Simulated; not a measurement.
# O2La2Rh, HSE06: a self-consistent calculation at fixed positions

Program: an electronic-structure code (development build), plane waves with its own PAW datasets. The cell is a known structure type with other elements put in, then strained and with its atoms displaced. It was generated, and needn't be a real material.

## Input

Lengths are in Å, energies in eV and positions fractional. Keys for the starting density, mixing and convergence are left out.

```yaml
crystal:
  lattice:
    - [3.842506, 0.13739, -0.124543]
    - [-1.80227, 3.497845, 0.179081]
    - [-0.213437, 0.231152, 6.714267]
  atoms:
    - { symbol: O, position: [0.730535, 0.379573, 0.625163] }
    - { symbol: O, position: [0.332001, 0.590634, 0.347223] }
    - { symbol: La, position: [0.664699, 0.286038, 0.254071] }
    - { symbol: La, position: [0.299908, 0.704447, 0.693007] }
    - { symbol: Rh, position: [0.979444, 0.992974, 0.003851], spin: 1.0 }
kpoints:
  mp_grid: { grid: [3, 3, 2], shift: [0, 0, 0] }
magnetization:
  spin_polarized: true
scf:
  occupations: { method: fermi_dirac }
hamiltonian:
  pseudopotentials: { kind: paw }
  xc: hse06
basis:
  ecutwfc: 420
```

## Result

The hybrid ran on the mesh above. Its free energy and density were then corrected to a 5×5×3 mesh, by adding the change that a PBE run showed between the two meshes.

- Free energy: -20053.1607 eV per cell, -4010.6321 eV per atom (its zero depends on the PAW datasets)
- Valence electrons: 51
- k-points at the start of the run: 10
- Spin: collinear
- Total spin moment of the cell: about -0.5 μB

Electrons near each atom are the smooth valence density's integral over a sphere (radii in Å: O 0.95, La 1.40, Rh 1.40). The spheres may overlap, only waves up to 11 Å⁻¹ are summed, and the values aren't ionic charges. The spin moments are the program's own, from other spheres that don't overlap.

| Atom | Electrons | Spin moment, μB |
|---|---|---|
| O 1 | 5.78 | -0.03 |
| O 2 | 5.74 | -0.03 |
| La 3 | 8.37 | -0.02 |
| La 4 | 8.42 | -0.02 |
| Rh 5 | 16.38 | -0.08 |

Long-wave Fourier components of the smooth valence density, as its integral over the cell times exp(-iG·r), in electrons:

| h k l | d, Å | Re | Im |
|---|---|---|---|
| 0 0 1 | 6.692 | 4.91 | -1.57 |
| 0 1 0 | 3.553 | 1.65 | -0.27 |
| 1 0 0 | 3.478 | 4.77 | 1.72 |
| 0 0 2 | 3.346 | 1.68 | -3.77 |
| 1 -1 0 | 3.274 | 1.22 | 1.37 |
| 0 1 1 | 3.234 | 12.8 | 0.30 |
| 1 0 -1 | 3.120 | 12.5 | -0.34 |
| 1 0 1 | 3.053 | 13.9 | 3.87 |
| 1 -1 -1 | 3.051 | 13.0 | 2.39 |
| 0 1 -1 | 3.050 | 19.6 | -0.37 |
| 1 -1 1 | 2.841 | 15.2 | -1.94 |
| 0 1 2 | 2.526 | 8.68 | 0.15 |
| 1 -1 -2 | 2.453 | 18.2 | -2.91 |
| 1 0 -2 | 2.444 | 6.06 | 3.21 |

This state isn't known to be the ground state.
